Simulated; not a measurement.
# Sc2, r2SCAN: a self-consistent calculation at fixed positions

Program: an electronic-structure code (development build), plane waves with its own PAW datasets. The cell is a known structure type with other elements put in, at an estimated volume. It was generated, and needn't be a real material.

## Input

Lengths are in Å, energies in eV and positions fractional. Keys for the starting density, mixing and convergence are left out.

```yaml
crystal:
  lattice:
    - [1.611998, 2.792061, 0.0]
    - [-1.611998, 2.792061, 0.0]
    - [0.0, 0.0, 5.110483]
  atoms:
    - { symbol: Sc, position: [0.3333, 0.3334, 0.25] }
    - { symbol: Sc, position: [0.6666, 0.6667, 0.75] }
kpoints:
  mp_grid: { grid: [6, 6, 4], shift: [0.0, 0.0, 0.5] }
magnetization:
  spin_polarized: false
scf:
  occupations: { method: fermi_dirac }
  lower_state_search: "off"
hamiltonian:
  pseudopotentials: { kind: paw }
  xc: r2scan
basis:
  ecutwfc: 500
```

## Result

- Free energy: -4281.1388 eV per cell, -2140.5694 eV per atom (its zero depends on the PAW datasets)
- Energy extrapolated to zero smearing: -4281.0811 eV per cell
- Valence electrons: 22
- k-points at the start of the run: 26
- Spin: not polarised

Electrons near each atom are the smooth valence density's integral over a sphere (radii in Å: Sc 1.40). The spheres may overlap, only waves up to 11 Å⁻¹ are summed, and the values aren't ionic charges.

| Atom | Electrons |
|---|---|
| Sc 1 | 9.52 |
| Sc 2 | 9.52 |

Long-wave Fourier components of the smooth valence density, as its integral over the cell times exp(-iG·r), in electrons:

| h k l | d, Å | Re | Im |
|---|---|---|---|
| 0 1 0 | 2.792 | -5.86 | 0.00 |
| 1 0 0 | 2.792 | -5.86 | 0.00 |
| 1 1 0 | 2.792 | -5.85 | 0.00 |
| 0 0 2 | 2.555 | -10.8 | 0.00 |
| 0 1 1 | 2.450 | -8.95 | 0.00 |
| 0 1 -1 | 2.450 | 8.95 | 0.00 |
| 1 0 1 | 2.450 | -8.95 | 0.00 |
| 1 0 -1 | 2.450 | 8.95 | 0.00 |
| 1 1 1 | 2.450 | 8.95 | 0.00 |
| 1 1 -1 | 2.450 | -8.95 | 0.00 |
| 0 1 2 | 1.885 | 3.85 | 0.00 |
| 0 1 -2 | 1.885 | 3.85 | 0.00 |
| 1 0 2 | 1.885 | 3.85 | 0.00 |
| 1 0 -2 | 1.885 | 3.85 | 0.00 |

This state isn't known to be the ground state.
